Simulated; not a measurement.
# Cu4C4O12, PBE +U: a self-consistent calculation at fixed positions

Program: an electronic-structure code (development build), plane waves with its own PAW datasets. The cell is a known structure type with other elements put in, at an estimated volume. It was generated, and needn't be a real material.

## Input

Lengths are in Å, energies in eV and positions fractional. Keys for the starting density, mixing and convergence are left out.

```yaml
crystal:
  lattice:
    - [2.31577984, 4.01104742, 0.0]
    - [-4.63155968, 8.02209483, 0.0]
    - [-2.31577984, 1.33701214, 4.81463659]
  atoms:
    - { symbol: Cu, position: [0.0, 0.0, 0.0], spin: 1.0 }
    - { symbol: Cu, position: [0.0, 0.5, 0.0], spin: 1.0 }
    - { symbol: Cu, position: [0.5, 0.0, 0.5], spin: 1.0 }
    - { symbol: Cu, position: [0.5, 0.5, 0.5], spin: 1.0 }
    - { symbol: C, position: [0.25, 0.25, 0.75] }
    - { symbol: C, position: [0.25, 0.75, 0.75] }
    - { symbol: C, position: [0.75, 0.25, 0.25] }
    - { symbol: C, position: [0.75, 0.75, 0.25] }
    - { symbol: O, position: [0.5279, 0.11105, 0.75] }
    - { symbol: O, position: [0.5279, 0.61105, 0.75] }
    - { symbol: O, position: [0.25, 0.38895, 0.75] }
    - { symbol: O, position: [0.25, 0.88895, 0.75] }
    - { symbol: O, position: [0.9721, 0.25, 0.75] }
    - { symbol: O, position: [0.9721, 0.75, 0.75] }
    - { symbol: O, position: [0.4721, 0.38895, 0.25] }
    - { symbol: O, position: [0.4721, 0.88895, 0.25] }
    - { symbol: O, position: [0.75, 0.11105, 0.25] }
    - { symbol: O, position: [0.75, 0.61105, 0.25] }
    - { symbol: O, position: [0.0279, 0.25, 0.25] }
    - { symbol: O, position: [0.0279, 0.75, 0.25] }
kpoints:
  mp_grid: { grid: [5, 3, 4], shift: [0.0, 0.0, 0.5] }
magnetization:
  spin_polarized: true
scf:
  occupations: { method: fermi_dirac, width: 0.0303 }
hamiltonian:
  pseudopotentials: { kind: paw }
  xc: pbe
  hubbard:
    projectors: all-electron-ortho-atomic
    sites: [{ species: Cu, l: d, u_eff: 2.72 }]
basis:
  ecutwfc: 420
```

## Result

- Free energy: -34300.8034 eV per cell, -1715.0402 eV per atom (its zero depends on the PAW datasets)
- Energy extrapolated to zero smearing: -34300.8008 eV per cell
- Valence electrons: 164
- k-points at the start of the run: 30
- Spin: collinear
- Total spin moment of the cell: about 4.0 μB

Electrons near each atom are the smooth valence density's integral over a sphere (radii in Å: Cu 1.40, C 1.06, O 0.95). The spheres may overlap, only waves up to 11 Å⁻¹ are summed, and the values aren't ionic charges. The spin moments are the program's own, from other spheres that don't overlap.

| Atom | Electrons | Spin moment, μB |
|---|---|---|
| Cu 1 | 18.67 | 0.64 |
| Cu 2 | 18.67 | 0.64 |
| Cu 3 | 18.67 | 0.64 |
| Cu 4 | 18.67 | 0.64 |
| C 5 | 5.96 | 0.00 |
| C 6 | 5.96 | 0.00 |
| C 7 | 5.96 | 0.00 |
| C 8 | 5.96 | 0.00 |
| O 9 | 5.98 | 0.07 |
| O 10 | 5.98 | 0.07 |
| O 11 | 5.98 | 0.09 |
| O 12 | 5.98 | 0.09 |
| O 13 | 5.98 | 0.09 |
| O 14 | 5.98 | 0.09 |
| O 15 | 5.98 | 0.07 |
| O 16 | 5.98 | 0.07 |
| O 17 | 5.98 | 0.09 |
| O 18 | 5.98 | 0.09 |
| O 19 | 5.98 | 0.09 |
| O 20 | 5.98 | 0.09 |

Long-wave Fourier components of the smooth valence density, as the integral over the cell of the density times exp(-iG·r), in electrons:

| h k l | d, Å | Re | Im |
|---|---|---|---|
| 1 0 0 | 3.865 | -0.02 | 0.00 |
| 0 2 1 | 3.865 | 0.02 | 0.00 |
| 0 2 0 | 3.506 | 39.5 | 0.00 |
| 1 0 -1 | 3.506 | 39.5 | 0.00 |
| 1 2 1 | 3.506 | 39.5 | 0.00 |
| 1 0 1 | 2.684 | 72.4 | 0.00 |
| 1 2 -1 | 2.684 | 72.6 | 0.00 |
| 0 2 2 | 2.684 | 72.4 | 0.00 |
| 0 0 2 | 2.407 | 0.61 | 0.00 |
| 0 2 -1 | 2.344 | 0.07 | 0.00 |
| 1 0 -2 | 2.344 | -0.08 | 0.00 |
| 1 4 1 | 2.316 | 37.6 | 0.00 |
| 1 -2 -1 | 2.316 | 37.4 | 0.00 |
| 2 2 0 | 2.316 | 37.6 | 0.00 |

This state isn't known to be the ground state.
